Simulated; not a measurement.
# BiAgCs2Br6, r2SCAN: a self-consistent calculation at fixed positions

Program: an electronic-structure code (development build), plane waves with its own PAW datasets. The cell is strained, with displaced atoms. It was generated, and needn't be a real material.

## Input

Lengths are in Å, energies in eV and positions fractional. Keys for the starting density, mixing and convergence are left out.

```yaml
crystal:
  lattice:
    - [-0.02854, 5.644862, 5.660184]
    - [5.635052, -0.014817, 5.646461]
    - [5.62356, 5.619647, -0.003326]
  atoms:
    - { symbol: Bi, position: [0.967038, 0.00425, 0.026216] }
    - { symbol: Ag, position: [0.508887, 0.494643, 0.488041] }
    - { symbol: Cs, position: [0.256517, 0.253652, 0.225915] }
    - { symbol: Cs, position: [0.747083, 0.747454, 0.727834] }
    - { symbol: Br, position: [0.245724, 0.763886, 0.244463] }
    - { symbol: Br, position: [0.269343, 0.742522, 0.7619] }
    - { symbol: Br, position: [0.717747, 0.239006, 0.765331] }
    - { symbol: Br, position: [0.74696, 0.254823, 0.229389] }
    - { symbol: Br, position: [0.249512, 0.24462, 0.739309] }
    - { symbol: Br, position: [0.759732, 0.73809, 0.243834] }
kpoints:
  mp_grid: { grid: [3, 3, 3], shift: [0.0, 0.0, 0.0] }
magnetization:
  spin_polarized: false
scf:
  occupations: { method: fermi_dirac }
  lower_state_search: "off"
hamiltonian:
  pseudopotentials: { kind: paw }
  xc: r2scan
basis:
  ecutwfc: 500
```

## Result

- Free energy: -48156.6291 eV per cell, -4815.6629 eV per atom (its zero depends on the PAW datasets)
- Energy extrapolated to zero smearing: -48156.6291 eV per cell
- Valence electrons: 94
- k-points at the start of the run: 14
- Spin: not polarised

Electrons near each atom are the smooth valence density's integral over a sphere (radii in Å: Bi 1.40, Ag 1.40, Cs 1.40, Br 1.40). The spheres may overlap, only waves up to 11 Å⁻¹ are summed, and the values aren't ionic charges.

| Atom | Electrons |
|---|---|
| Bi 1 | 12.65 |
| Ag 2 | 17.87 |
| Cs 3 | 6.67 |
| Cs 4 | 6.67 |
| Br 5 | 6.10 |
| Br 6 | 6.09 |
| Br 7 | 6.11 |
| Br 8 | 6.17 |
| Br 9 | 6.09 |
| Br 10 | 6.13 |

Long-wave Fourier components of the smooth valence density, as its integral over the cell times exp(-iG·r), in electrons:

| h k l | d, Å | Re | Im |
|---|---|---|---|
| 1 0 0 | 6.545 | -6.74 | 3.26 |
| 0 1 0 | 6.524 | -4.64 | -0.90 |
| 0 0 1 | 6.507 | -2.85 | -3.12 |
| 1 1 1 | 6.502 | -3.31 | -0.67 |
| 1 1 0 | 5.655 | 26.7 | 2.36 |
| 0 1 1 | 5.644 | 26.9 | -1.88 |
| 1 0 1 | 5.639 | 27.0 | -1.79 |
| 1 -1 0 | 4.003 | 25.1 | -0.36 |
| 1 0 -1 | 4.001 | 24.3 | 2.84 |
| 2 1 1 | 3.997 | 25.1 | 0.65 |
| 0 1 -1 | 3.990 | 25.1 | -0.98 |
| 1 2 1 | 3.989 | 25.1 | 1.82 |
| 1 1 2 | 3.975 | 24.9 | 3.59 |
| 2 1 0 | 3.415 | -7.71 | 4.10 |

This state isn't known to be the ground state.
